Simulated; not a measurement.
# In2Cl2O6, PBE with spin-orbit coupling: a self-consistent calculation at fixed positions

Program: an electronic-structure code (development build), plane waves with its own PAW datasets. The cell is a known structure type with other elements put in, then strained and with its atoms displaced. It was generated, and needn't be a real material.

## Input

Lengths are in Å, energies in eV and positions fractional. Keys for the starting density, mixing and convergence are left out.

```yaml
crystal:
  lattice:
    - [4.449806, 0.040776, 0.052363]
    - [0.049037, 5.329023, 0.045979]
    - [2.184875, 0.073946, 6.423955]
  atoms:
    - { symbol: In, position: [0.630677, 0.225501, 0.712928] }
    - { symbol: In, position: [0.329625, 0.776875, 0.28745] }
    - { symbol: Cl, position: [0.929959, 0.249074, 0.182287] }
    - { symbol: Cl, position: [0.085823, 0.727303, 0.814567] }
    - { symbol: O, position: [0.283461, 0.26378, 0.10518] }
    - { symbol: O, position: [0.717908, 0.746548, 0.887466] }
    - { symbol: O, position: [0.844109, 0.457813, 0.304913] }
    - { symbol: O, position: [0.148596, 0.9465, 0.716793] }
    - { symbol: O, position: [0.147096, 0.53298, 0.693326] }
    - { symbol: O, position: [0.799213, 0.030356, 0.304875] }
kpoints:
  mp_grid: { grid: [4, 4, 3], shift: [0.0, 0.5, 0.0] }
magnetization:
  noncollinear: true
  spin_orbit: true
scf:
  occupations: { method: fermi_dirac }
hamiltonian:
  pseudopotentials: { kind: paw_fr }
  xc: pbe
basis:
  ecutwfc: 420
```

## Result

- Free energy: -16745.7438 eV per cell, -1674.5744 eV per atom (its zero depends on the PAW datasets)
- Energy extrapolated to zero smearing: -16745.7438 eV per cell
- Valence electrons: 76
- k-points at the start of the run: 24
- Spin: spinor wavefunctions, with every site's spin moment under 0.01 μB

Electrons near each atom are the smooth valence density's integral over a sphere (radii in Å: In 1.40, Cl 1.28, O 0.95). The spheres may overlap, only waves up to 11 Å⁻¹ are summed, and the values aren't ionic charges.

| Atom | Electrons |
|---|---|
| In 1 | 11.31 |
| In 2 | 11.31 |
| Cl 3 | 9.95 |
| Cl 4 | 10.75 |
| O 5 | 5.90 |
| O 6 | 5.84 |
| O 7 | 6.11 |
| O 8 | 6.25 |
| O 9 | 6.26 |
| O 10 | 6.00 |

Long-wave Fourier components of the smooth valence density, as its integral over the cell times exp(-iG·r), in electrons:

| h k l | d, Å | Re | Im |
|---|---|---|---|
| 0 0 1 | 6.397 | 1.34 | 0.45 |
| 0 1 0 | 5.328 | 1.93 | 0.45 |
| 1 0 1 | 4.210 | 0.04 | -1.02 |
| 1 0 0 | 4.196 | 5.37 | -0.73 |
| 0 1 1 | 4.128 | -1.98 | -0.71 |
| 0 1 -1 | 4.060 | 0.62 | 0.42 |
| 1 1 1 | 3.340 | -26.3 | -1.32 |
| 1 1 0 | 3.315 | 8.09 | 3.06 |
| 1 -1 0 | 3.277 | -14.1 | -1.01 |
| 1 -1 1 | 3.267 | 25.3 | 1.50 |
| 0 0 2 | 3.199 | -31.6 | 1.05 |
| 1 0 2 | 3.087 | -13.1 | 0.80 |
| 1 0 -1 | 3.071 | 0.59 | -0.48 |
| 0 1 2 | 2.763 | -18.9 | 0.21 |

This state isn't known to be the ground state.
